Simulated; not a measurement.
# N2SbTh2, a composed functional: a self-consistent calculation at fixed positions

Program: an electronic-structure code (development build), plane waves with its own PAW datasets. The cell matches entry 2106251 of the Crystallography Open Database, at 0.986 times its volume per atom.

## Input

Lengths are in Å, energies in eV and positions fractional. Keys for the starting density, mixing and convergence are left out.

```yaml
crystal:
  lattice:
    - [0.0, 4.029796, 0.0]
    - [4.029796, 0.0, 0.0]
    - [2.014898, 2.014898, -6.752819]
  atoms:
    - { symbol: "N", position: [0.25, 0.75, 0.5] }
    - { symbol: "N", position: [0.75, 0.25, 0.5] }
    - { symbol: Sb, position: [0.0, 0.0, 0.0] }
    - { symbol: Th, position: [0.344, 0.344, 0.312] }
    - { symbol: Th, position: [0.656, 0.656, 0.688] }
kpoints:
  mp_grid: { grid: [5, 5, 3], shift: [0.0, 0.0, 0.0] }
magnetization:
  spin_polarized: false
scf:
  occupations: { method: methfessel_paxton, width: 0.0485 }
  lower_state_search: "off"
hamiltonian:
  pseudopotentials: { kind: paw }
  xc: { exchange: { slater: 0.47, pbe: 0.53 }, correlation: lyp }
basis:
  ecutwfc: 420
```

## Result

- Free energy: -33134.1357 eV per cell, -6626.8271 eV per atom (its zero depends on the PAW datasets)
- Energy extrapolated to zero smearing: -33134.1355 eV per cell
- Valence electrons: 49
- k-points at the start of the run: 24
- Spin: not polarised

Electrons near each atom are the smooth valence density's integral over a sphere (radii in Å: N 1.02, Sb 1.40, Th 1.40). The spheres may overlap, only waves up to 11 Å⁻¹ are summed, and the values aren't ionic charges.

| Atom | Electrons |
|---|---|
| N 1 | 4.92 |
| N 2 | 4.92 |
| Sb 3 | 13.16 |
| Th 4 | 8.65 |
| Th 5 | 8.65 |

Long-wave Fourier components of the smooth valence density, as its integral over the cell times exp(-iG·r), in electrons:

| h k l | d, Å | Re | Im |
|---|---|---|---|
| 0 0 1 | 6.753 | -3.35 | 0.00 |
| 0 1 0 | 3.862 | 4.28 | 0.00 |
| 0 1 1 | 3.862 | 4.28 | 0.00 |
| 1 0 0 | 3.862 | 4.28 | 0.00 |
| 1 0 1 | 3.862 | 4.28 | 0.00 |
| 0 0 2 | 3.376 | 10.6 | 0.00 |
| 0 1 2 | 3.003 | 16.5 | 0.00 |
| 0 1 -1 | 3.003 | 16.5 | 0.00 |
| 1 0 2 | 3.003 | 16.5 | 0.00 |
| 1 0 -1 | 3.003 | 16.5 | 0.00 |
| 1 1 1 | 2.849 | 8.68 | 0.00 |
| 1 -1 0 | 2.849 | 8.68 | 0.00 |
| 1 1 0 | 2.625 | 11.9 | 0.00 |
| 1 1 2 | 2.625 | 11.9 | 0.00 |

This state isn't known to be the ground state.
